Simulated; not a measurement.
# NBOH2, BLYP: a self-consistent calculation at fixed positions

Program: an electronic-structure code (development build), plane waves with its own PAW datasets. The system is an isolated atom, molecule or cluster in a periodic box.

## Input

Lengths are in Å, energies in eV and positions fractional. Keys for the starting density, mixing and convergence are left out.

```yaml
crystal:
  lattice:
    - [12.260496, 0.0, 0.0]
    - [0.0, 11.572625, 0.0]
    - [0.0, 0.0, 10.212432]
  atoms:
    - { symbol: "N", position: [0.430934446, 0.518840147, 0.529401895] }
    - { symbol: B, position: [0.554925448, 0.496219882, 0.528070873] }
    - { symbol: O, position: [0.385997436, 0.591059071, 0.463407739] }
    - { symbol: H, position: [0.614002564, 0.573035552, 0.501514971] }
    - { symbol: H, position: [0.587275742, 0.408940929, 0.536592261] }
kpoints:
  mp_grid: { grid: [1, 1, 1], shift: [0.0, 0.0, 0.0] }
magnetization:
  spin_polarized: false
scf:
  occupations: { method: fermi_dirac }
  lower_state_search: "off"
hamiltonian:
  pseudopotentials: { kind: paw }
  xc: blyp
basis:
  ecutwfc: 420
```

## Result

- Free energy: -1139.0102 eV per cell, -227.8020 eV per atom (its zero depends on the PAW datasets)
- Energy extrapolated to zero smearing: -1138.8966 eV per cell
- Valence electrons: 16
- k-points at the start of the run: 1
- Spin: not polarised

Electrons near each atom are the smooth valence density's integral over a sphere (radii in Å: N 1.02, B 1.15, O 0.95, H 0.66). The spheres may overlap, only waves up to 11 Å⁻¹ are summed, and the values aren't ionic charges.

| Atom | Electrons |
|---|---|
| N 1 | 5.54 |
| B 2 | 3.46 |
| O 3 | 5.90 |
| H 4 | 0.80 |
| H 5 | 0.88 |

Long-wave Fourier components of the smooth valence density, as its integral over the cell times exp(-iG·r), in electrons:

| h k l | d, Å | Re | Im |
|---|---|---|---|
| 1 0 0 | 12.261 | -13.0 | -3.87 |
| 0 1 0 | 11.573 | -14.2 | 3.62 |
| 0 0 1 | 10.212 | -15.0 | 0.26 |
| 1 1 0 | 8.416 | 14.0 | 0.63 |
| 1 -1 0 | 8.416 | 9.35 | 5.98 |
| 1 0 1 | 7.847 | 11.5 | 3.23 |
| 1 0 -1 | 7.847 | 13.0 | 4.05 |
| 0 1 1 | 7.657 | 14.1 | -3.82 |
| 0 1 -1 | 7.657 | 12.6 | -3.01 |
| 1 1 1 | 6.495 | -13.1 | -0.44 |
| 1 1 -1 | 6.495 | -13.2 | -0.72 |
| 1 -1 1 | 6.495 | -7.63 | -4.77 |
| 1 -1 -1 | 6.495 | -9.93 | -6.51 |
| 2 0 0 | 6.130 | 5.95 | 5.68 |

This state isn't known to be the ground state.
